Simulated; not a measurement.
# Au2Ru2O4, PBE: a self-consistent calculation at fixed positions

Program: an electronic-structure code (development build), plane waves with its own PAW datasets. The cell is a known structure type with other elements put in, at an estimated volume. It was generated, and needn't be a real material.

## Input

Lengths are in Å, energies in eV and positions fractional. Keys for the starting density, mixing and convergence are left out.

```yaml
crystal:
  lattice:
    - [3.912474, 0.0, 0.0]
    - [1.956237, -5.259905, 0.0]
    - [0.0, 0.0, -4.852542]
  atoms:
    - { symbol: Au, position: [0.3, 0.4, 0.75] }
    - { symbol: Au, position: [0.7, 0.6, 0.25] }
    - { symbol: Ru, position: [0.0, 0.0, 0.75] }
    - { symbol: Ru, position: [0.0, 0.0, 0.25] }
    - { symbol: O, position: [0.106, 0.788, 0.0] }
    - { symbol: O, position: [0.894, 0.212, 0.5] }
    - { symbol: O, position: [0.894, 0.212, 0.0] }
    - { symbol: O, position: [0.106, 0.788, 0.5] }
kpoints:
  mp_grid: { grid: [5, 4, 4], shift: [0.0, 0.5, 0.5] }
magnetization:
  spin_polarized: false
scf:
  occupations: { method: fermi_dirac, width: 0.0515 }
  lower_state_search: "off"
hamiltonian:
  pseudopotentials: { kind: paw }
  xc: pbe
basis:
  ecutwfc: 420
```

## Result

- Free energy: -40301.7132 eV per cell, -5037.7141 eV per atom (its zero depends on the PAW datasets)
- Energy extrapolated to zero smearing: -40301.6995 eV per cell
- Valence electrons: 94
- k-points at the start of the run: 20
- Spin: not polarised

Electrons near each atom are the smooth valence density's integral over a sphere (radii in Å: Au 1.40, Ru 1.40, O 0.95). The spheres may overlap, only waves up to 11 Å⁻¹ are summed, and the values aren't ionic charges.

| Atom | Electrons |
|---|---|
| Au 1 | 17.77 |
| Au 2 | 17.77 |
| Ru 3 | 19.09 |
| Ru 4 | 19.09 |
| O 5 | 6.25 |
| O 6 | 6.25 |
| O 7 | 6.25 |
| O 8 | 6.25 |

Long-wave Fourier components of the smooth valence density, as its integral over the cell times exp(-iG·r), in electrons:

| h k l | d, Å | Re | Im |
|---|---|---|---|
| 0 1 0 | 5.260 | 5.71 | 0.00 |
| 1 0 0 | 3.667 | 28.9 | 0.00 |
| 1 1 0 | 3.667 | 28.9 | 0.00 |
| 0 1 1 | 3.567 | 15.8 | 0.00 |
| 0 1 -1 | 3.567 | -15.8 | 0.00 |
| 1 0 1 | 2.926 | 21.9 | 0.00 |
| 1 0 -1 | 2.926 | -21.9 | 0.00 |
| 1 1 1 | 2.926 | -21.9 | 0.00 |
| 1 1 -1 | 2.926 | 21.9 | 0.00 |
| 0 2 0 | 2.630 | 9.31 | 0.00 |
| 1 2 0 | 2.611 | 26.7 | 0.00 |
| 1 -1 0 | 2.611 | 26.7 | 0.00 |
| 0 0 2 | 2.426 | -19.4 | 0.00 |
| 0 2 1 | 2.312 | -16.9 | 0.00 |

This state isn't known to be the ground state.
